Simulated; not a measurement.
# Fe6Ga2, a composed functional: a self-consistent calculation at fixed positions

Program: an electronic-structure code (development build), plane waves with its own PAW datasets. The cell is strained, with displaced atoms. It was generated, and needn't be a real material.

## Input

Lengths are in Å, energies in eV and positions fractional. Keys for the starting density, mixing and convergence are left out.

```yaml
crystal:
  lattice:
    - [3.64855, 0.005703, -3.680384]
    - [0.002712, 3.703944, -0.002991]
    - [3.656073, -0.000279, 3.687907]
  atoms:
    - { symbol: Fe, position: [0.25021, 0.514419, 0.755972] }
    - { symbol: Fe, position: [0.729198, 0.501295, 0.244339] }
    - { symbol: Fe, position: [0.009355, 0.995125, 0.505309] }
    - { symbol: Fe, position: [0.521871, 0.983914, 0.016644] }
    - { symbol: Fe, position: [0.250056, 0.493997, 0.253242] }
    - { symbol: Fe, position: [0.751706, 0.50716, 0.750489] }
    - { symbol: Ga, position: [0.986418, 0.004073, 0.00313] }
    - { symbol: Ga, position: [0.489123, 9.4e-05, 0.508784] }
kpoints:
  mp_grid: { grid: [4, 5, 4], shift: [0.0, 0.0, 0.0] }
magnetization:
  spin_polarized: false
scf:
  occupations: { method: fermi_dirac, width: 0.1246 }
  lower_state_search: "off"
hamiltonian:
  pseudopotentials: { kind: paw }
  xc: { exchange: { b88: 0.16, rpw86: 0.84 }, correlation: pbesol }
basis:
  ecutwfc: 420
```

## Result

- Free energy: -34674.1186 eV per cell, -4334.2648 eV per atom (its zero depends on the PAW datasets)
- Energy extrapolated to zero smearing: -34673.5832 eV per cell
- Valence electrons: 122
- k-points at the start of the run: 42
- Spin: not polarised

Electrons near each atom are the smooth valence density's integral over a sphere (radii in Å: Fe 1.40, Ga 1.40). The spheres may overlap, only waves up to 11 Å⁻¹ are summed, and the values aren't ionic charges.

| Atom | Electrons |
|---|---|
| Fe 1 | 15.82 |
| Fe 2 | 15.90 |
| Fe 3 | 15.81 |
| Fe 4 | 15.91 |
| Fe 5 | 15.83 |
| Fe 6 | 15.86 |
| Ga 7 | 12.47 |
| Ga 8 | 12.48 |

Long-wave Fourier components of the smooth valence density, as its integral over the cell times exp(-iG·r), in electrons:

| h k l | d, Å | Re | Im |
|---|---|---|---|
| 0 0 1 | 5.193 | 0.74 | -0.60 |
| 1 0 0 | 5.182 | -1.62 | 1.18 |
| 0 1 0 | 3.704 | -5.30 | 2.77 |
| 1 0 -1 | 3.684 | -5.36 | 1.54 |
| 1 0 1 | 3.652 | -5.07 | 7.07 |
| 1 1 0 | 3.017 | 1.41 | 0.07 |
| 0 1 -1 | 3.016 | 1.07 | 1.07 |
| 0 1 1 | 3.015 | -2.55 | 0.19 |
| 1 -1 0 | 3.010 | 1.65 | 2.14 |
| 1 1 -1 | 2.614 | -4.29 | 1.22 |
| 1 -1 -1 | 2.610 | -4.35 | 6.36 |
| 1 1 1 | 2.603 | -3.86 | 1.83 |
| 1 -1 1 | 2.599 | -3.36 | 3.05 |
| 0 0 2 | 2.596 | -4.40 | -3.61 |

This state isn't known to be the ground state.
